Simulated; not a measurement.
# Mn2P2Li2, a composed functional: a self-consistent calculation at fixed positions

Program: an electronic-structure code (development build), plane waves with its own PAW datasets. The cell is a known structure type with other elements put in, then strained and with its atoms displaced. It was generated, and needn't be a real material.

## Input

Lengths are in Å, energies in eV and positions fractional. Keys for the starting density, mixing and convergence are left out.

```yaml
crystal:
  lattice:
    - [4.08412, -0.004659, -0.006588]
    - [-0.004659, 4.072242, 0.000823]
    - [-0.00955, 0.001193, 5.937767]
  atoms:
    - { symbol: Mn, position: [0.00061, 0.997829, 0.995393], spin: 4.5 }
    - { symbol: Mn, position: [0.506842, 0.496683, 0.019773], spin: -4.5 }
    - { symbol: P, position: [0.009624, 0.50507, 0.762537], spin: 0.0 }
    - { symbol: P, position: [0.498993, 0.999503, 0.234067], spin: 0.0 }
    - { symbol: Li, position: [0.007043, 0.007395, 0.495123], spin: 0.0 }
    - { symbol: Li, position: [0.499984, 0.49091, 0.495567], spin: 0.0 }
kpoints:
  mp_grid: { grid: [3, 3, 2], shift: [0, 0, 0] }
magnetization:
  spin_polarized: true
scf:
  occupations: { method: fermi_dirac, width: 0.0343 }
hamiltonian:
  pseudopotentials: { kind: paw }
  xc:
    exchange: pbe
    correlation: pbe
    exx: [{ coeff: 0.158, omega: 0.996 }, { coeff: 0.13 }]
basis:
  ecutwfc: 420
```

## Result

The hybrid ran on the mesh above. Its free energy and density were then corrected to a 5×5×3 mesh, by adding the change that a PBE run showed between the two meshes.

- Free energy: -9722.2218 eV per cell, -1620.3703 eV per atom (its zero depends on the PAW datasets)
- Valence electrons: 46
- k-points at the start of the run: 10
- Spin: collinear
- Total spin moment of the cell: about 0.0 μB

Electrons near each atom are the smooth valence density's integral over a sphere (radii in Å: Mn 1.40, P 1.39, Li 1.40). The spheres may overlap, only waves up to 11 Å⁻¹ are summed, and the values aren't ionic charges. The spin moments are the program's own, from other spheres that don't overlap.

| Atom | Electrons | Spin moment, μB |
|---|---|---|
| Mn 1 | 14.28 | 3.90 |
| Mn 2 | 14.29 | -3.86 |
| P 3 | 4.70 | 0.00 |
| P 4 | 4.80 | 0.00 |
| Li 5 | 2.81 | -0.02 |
| Li 6 | 2.81 | 0.01 |

Long-wave Fourier components of the smooth valence density, as its integral over the cell times exp(-iG·r), in electrons:

| h k l | d, Å | Re | Im |
|---|---|---|---|
| 0 0 1 | 5.938 | 22.4 | -1.40 |
| 1 0 0 | 4.084 | -0.01 | 0.17 |
| 0 1 0 | 4.072 | 0.01 | -0.21 |
| 1 0 -1 | 3.370 | -0.14 | -5.78 |
| 1 0 1 | 3.360 | 0.23 | 6.76 |
| 0 1 1 | 3.359 | 0.02 | -2.77 |
| 0 1 -1 | 3.358 | 0.24 | 3.03 |
| 0 0 2 | 2.969 | 20.4 | -1.80 |
| 1 -1 0 | 2.887 | 20.4 | -0.88 |
| 1 1 0 | 2.880 | 20.4 | -0.04 |
| 1 -1 -1 | 2.599 | 15.2 | 0.32 |
| 1 -1 1 | 2.594 | 14.9 | -1.65 |
| 1 1 -1 | 2.594 | 15.2 | 0.94 |
| 1 1 1 | 2.590 | 14.9 | -1.03 |

This state isn't known to be the ground state.
